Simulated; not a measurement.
# Nd4F4S4, r2SCAN: a self-consistent calculation at fixed positions

Program: an electronic-structure code (development build), plane waves with its own PAW datasets. The cell is a known structure type with other elements put in, then strained and with its atoms displaced. It was generated, and needn't be a real material.

## Input

Lengths are in Å, energies in eV and positions fractional. Keys for the starting density, mixing and convergence are left out.

```yaml
crystal:
  lattice:
    - [4.181213, -0.008523, 0.00273]
    - [-2.097987, 3.702341, 0.029246]
    - [0.011218, 0.14526, 17.095304]
  atoms:
    - { symbol: Nd, position: [0.94888, 0.030165, 0.999761] }
    - { symbol: Nd, position: [0.009092, 0.031005, 0.486319] }
    - { symbol: F, position: [0.988786, 0.994021, 0.246587] }
    - { symbol: F, position: [0.031132, 0.031411, 0.742155] }
    - { symbol: Nd, position: [0.246755, 0.636445, 0.232263] }
    - { symbol: Nd, position: [0.689135, 0.371604, 0.7435] }
    - { symbol: F, position: [0.351913, 0.665029, 0.745407] }
    - { symbol: F, position: [0.696246, 0.345338, 0.252984] }
    - { symbol: S, position: [0.304992, 0.613538, 0.079088] }
    - { symbol: S, position: [0.678069, 0.344881, 0.582717] }
    - { symbol: S, position: [0.350138, 0.594689, 0.420373] }
    - { symbol: S, position: [0.706772, 0.391112, 0.936077] }
kpoints:
  mp_grid: { grid: [5, 5, 1], shift: [0.0, 0.0, 0.5] }
magnetization:
  spin_polarized: false
scf:
  occupations: { method: fermi_dirac }
  lower_state_search: standard
hamiltonian:
  pseudopotentials: { kind: paw }
  xc: r2scan
basis:
  ecutwfc: 500
```

## Result

- Free energy: -36256.0079 eV per cell, -3021.3340 eV per atom (its zero depends on the PAW datasets)
- Energy extrapolated to zero smearing: -36255.2683 eV per cell
- Valence electrons: 108
- k-points at the start of the run: 13
- Spin: not polarised

Electrons near each atom are the smooth valence density's integral over a sphere (radii in Å: Nd 1.40, F 0.96, S 1.32). The spheres may overlap, only waves up to 11 Å⁻¹ are summed, and the values aren't ionic charges.

| Atom | Electrons |
|---|---|
| Nd 1 | 11.65 |
| Nd 2 | 11.58 |
| F 3 | 6.76 |
| F 4 | 6.75 |
| Nd 5 | 11.58 |
| Nd 6 | 11.37 |
| F 7 | 6.76 |
| F 8 | 6.80 |
| S 9 | 5.51 |
| S 10 | 5.35 |
| S 11 | 5.54 |
| S 12 | 5.51 |

Long-wave Fourier components of the smooth valence density, as the integral over the cell of the density times exp(-iG·r), in electrons:

| h k l | d, Å | Re | Im |
|---|---|---|---|
| 0 0 1 | 17.093 | 0.77 | -1.47 |
| 0 0 2 | 8.547 | -14.4 | -3.53 |
| 0 0 3 | 5.698 | 1.47 | -3.40 |
| 0 0 4 | 4.273 | 54.4 | 11.1 |
| 0 1 0 | 3.698 | -0.18 | -4.48 |
| 1 -1 0 | 3.646 | 7.23 | 4.42 |
| 1 0 0 | 3.633 | 13.3 | 1.94 |
| 0 1 1 | 3.627 | 6.37 | 1.65 |
| 0 1 -1 | 3.602 | -8.03 | 1.85 |
| 1 -1 -1 | 3.571 | -10.6 | 0.59 |
| 1 0 1 | 3.561 | -7.86 | -3.18 |
| 1 -1 1 | 3.561 | 5.52 | 5.51 |
| 1 0 -1 | 3.547 | 9.77 | 6.84 |
| 0 0 5 | 3.419 | 2.45 | -1.58 |

This state isn't known to be the ground state. Spin polarisation was switched off, and a magnetic state may lie much lower.
